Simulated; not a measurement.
# Sm2Hg4, PBE: a self-consistent calculation at fixed positions

Program: an electronic-structure code (development build), plane waves with its own PAW datasets. The cell is a known structure type with other elements put in, at an estimated volume. It was generated, and needn't be a real material.

## Input

Lengths are in Å, energies in eV and positions fractional. Keys for the starting density, mixing and convergence are left out.

```yaml
crystal:
  lattice:
    - [-2.53808577, 4.06974621, 4.23200115]
    - [5.07617055, 0.0, 0.0]
    - [2.53808577, 4.06974621, -4.23200115]
  atoms:
    - { symbol: Sm, position: [0.782, 0.532, 0.718], spin: 5, spin_axis: [-0.3968, 0.63625, 0.66162] }
    - { symbol: Sm, position: [0.218, 0.468, 0.282], spin: 5, spin_axis: [-0.3968, 0.63625, 0.66162] }
    - { symbol: Hg, position: [0.22, 0.166, 0.888] }
    - { symbol: Hg, position: [0.612, 0.166, 0.28] }
    - { symbol: Hg, position: [0.78, 0.834, 0.112] }
    - { symbol: Hg, position: [0.388, 0.834, 0.72] }
kpoints:
  mp_grid: { grid: [3, 4, 3], shift: [0.5, 0.5, 0.5] }
magnetization:
  noncollinear: true
  spin_orbit: false
scf:
  occupations: { method: fermi_dirac }
hamiltonian:
  pseudopotentials: { kind: paw }
  xc: pbe
basis:
  ecutwfc: 420
```

## Result

The moments were held by a constraint that the input above leaves out: spin_locking {"lock_directions": true}.

- Free energy: -71745.7471 eV per cell, -11957.6245 eV per atom (its zero depends on the PAW datasets)
- Energy extrapolated to zero smearing: -71745.4365 eV per cell
- Valence electrons: 112
- k-points at the start of the run: 12
- Spin: spinor wavefunctions
- Total spin moment of the cell: about (-4.8, 7.8, 8.1) μB

Electrons near each atom are the smooth valence density's integral over a sphere (radii in Å: Sm 1.40, Hg 1.40). The spheres may overlap, only waves up to 11 Å⁻¹ are summed, and the values aren't ionic charges. The spin moments are the program's own, under a smooth weight round each atom that overlaps its neighbours', so an atom can show some of a neighbour's spin and they needn't add up to the total.

| Atom | Electrons | Spin moment (x, y, z), μB |
|---|---|---|
| Sm 1 | 13.66 | -2.16, 3.46, 3.60 |
| Sm 2 | 13.66 | -2.16, 3.46, 3.60 |
| Hg 3 | 18.61 | 0.00, 0.01, 0.01 |
| Hg 4 | 18.61 | 0.00, 0.01, 0.01 |
| Hg 5 | 18.61 | 0.00, 0.01, 0.01 |
| Hg 6 | 18.61 | 0.00, 0.01, 0.01 |

Long-wave Fourier components of the smooth valence density, as the integral over the cell of the density times exp(-iG·r), in electrons:

| h k l | d, Å | Re | Im |
|---|---|---|---|
| 0 0 1 | 5.867 | 14.9 | 0.00 |
| 1 0 0 | 5.867 | -14.9 | 0.00 |
| 0 1 0 | 4.353 | 9.34 | 0.00 |
| 1 -1 -1 | 4.353 | 9.33 | 0.00 |
| 1 0 -1 | 4.232 | -9.90 | 0.00 |
| 1 0 1 | 4.070 | 25.6 | 0.00 |
| 0 1 -1 | 3.019 | 21.4 | 0.00 |
| 1 1 0 | 3.019 | -21.4 | 0.00 |
| 1 -1 -2 | 3.019 | 21.4 | 0.00 |
| 2 -1 -1 | 3.019 | -21.4 | 0.00 |
| 0 1 2 | 2.973 | 36.4 | 0.00 |
| 1 1 1 | 2.973 | 36.4 | 0.00 |
| 1 -1 1 | 2.973 | 36.4 | 0.00 |
| 2 -1 0 | 2.973 | 36.4 | 0.00 |

An open f shell has many self-consistent states, and a run often ends in a higher one.
